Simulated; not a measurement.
# La2Se4VO2, r2SCAN +U: a self-consistent calculation at fixed positions

Program: an electronic-structure code (development build), plane waves with its own PAW datasets. The cell is a crystal's, with a point defect. It was generated, and needn't be a real material.

## Input

Lengths are in Å, energies in eV and positions fractional. Keys for the starting density, mixing and convergence are left out.

```yaml
crystal:
  lattice:
    - [0.112868, 3.909043, -0.005747]
    - [5.838207, -1.784423, 0.022217]
    - [0.000549, 0.013297, -8.44834]
  atoms:
    - { symbol: La, position: [0.233436, 0.464585, 0.8004] }
    - { symbol: La, position: [0.749837, 0.526809, 0.18805] }
    - { symbol: Se, position: [0.947843, 0.915413, 0.803363] }
    - { symbol: Se, position: [0.044378, 0.093863, 0.209428] }
    - { symbol: Se, position: [0.631857, 0.277795, 0.535282] }
    - { symbol: Se, position: [0.358363, 0.711295, 0.459144] }
    - { symbol: V, position: [0.052148, 0.98469, 0.502522] }
    - { symbol: O, position: [0.651943, 0.313174, 0.940121] }
    - { symbol: O, position: [0.326027, 0.656151, 0.055082] }
kpoints:
  mp_grid: { grid: [5, 3, 2], shift: [0.0, 0.0, 0.0] }
magnetization:
  spin_polarized: true
scf:
  occupations: { method: gaussian, width: 0.0749 }
hamiltonian:
  pseudopotentials: { kind: paw }
  xc: r2scan
  hubbard:
    projectors: all-electron-ortho-atomic
    sites: [{ species: V, l: d, u_eff: 2.09 }]
basis:
  ecutwfc: 500
```

## Result

- Free energy: -38504.7926 eV per cell, -4278.3103 eV per atom (its zero depends on the PAW datasets)
- Energy extrapolated to zero smearing: -38504.7878 eV per cell
- Valence electrons: 111
- k-points at the start of the run: 16
- Spin: collinear
- Total spin moment of the cell: about -0.6 μB

Electrons near each atom are the smooth valence density's integral over a sphere (radii in Å: La 1.40, Se 1.40, V 1.40, O 0.95). The spheres may overlap, only waves up to 11 Å⁻¹ are summed, and the values aren't ionic charges. The spin moments are the program's own, from other spheres that don't overlap.

| Atom | Electrons | Spin moment, μB |
|---|---|---|
| La 1 | 8.18 | -0.01 |
| La 2 | 8.21 | -0.01 |
| Se 3 | 14.87 | -0.49 |
| Se 4 | 14.89 | -0.47 |
| Se 5 | 15.09 | -0.20 |
| Se 6 | 15.19 | -0.16 |
| V 7 | 12.06 | 1.57 |
| O 8 | 5.58 | -0.25 |
| O 9 | 5.62 | -0.17 |

Eigenvalues of the Hubbard occupation matrices (spin up; spin down):

- V 7 3d: 0.21 0.37 0.58 0.64 0.96; 0.06 0.08 0.10 0.27 0.32

Long-wave Fourier components of the smooth valence density, as its integral over the cell times exp(-iG·r), in electrons:

| h k l | d, Å | Re | Im |
|---|---|---|---|
| 0 0 1 | 8.448 | -15.1 | -0.29 |
| 0 1 0 | 5.887 | 8.38 | -0.79 |
| 0 1 -1 | 4.838 | -6.48 | -1.58 |
| 0 1 1 | 4.823 | -9.49 | -0.02 |
| 0 0 2 | 4.224 | 10.2 | 1.74 |
| 1 0 0 | 3.771 | 11.5 | -3.37 |
| 1 -1 0 | 3.643 | 13.5 | -2.36 |
| 1 0 1 | 3.446 | 3.61 | 3.75 |
| 1 0 -1 | 3.441 | 13.1 | 3.66 |
| 0 1 -2 | 3.438 | 2.45 | -0.21 |
| 0 1 2 | 3.427 | -18.6 | 3.27 |
| 1 -1 1 | 3.351 | 12.4 | 3.74 |
| 1 -1 -1 | 3.341 | 3.63 | 3.65 |
| 0 2 0 | 2.944 | -0.02 | -0.87 |

This state isn't known to be the ground state.
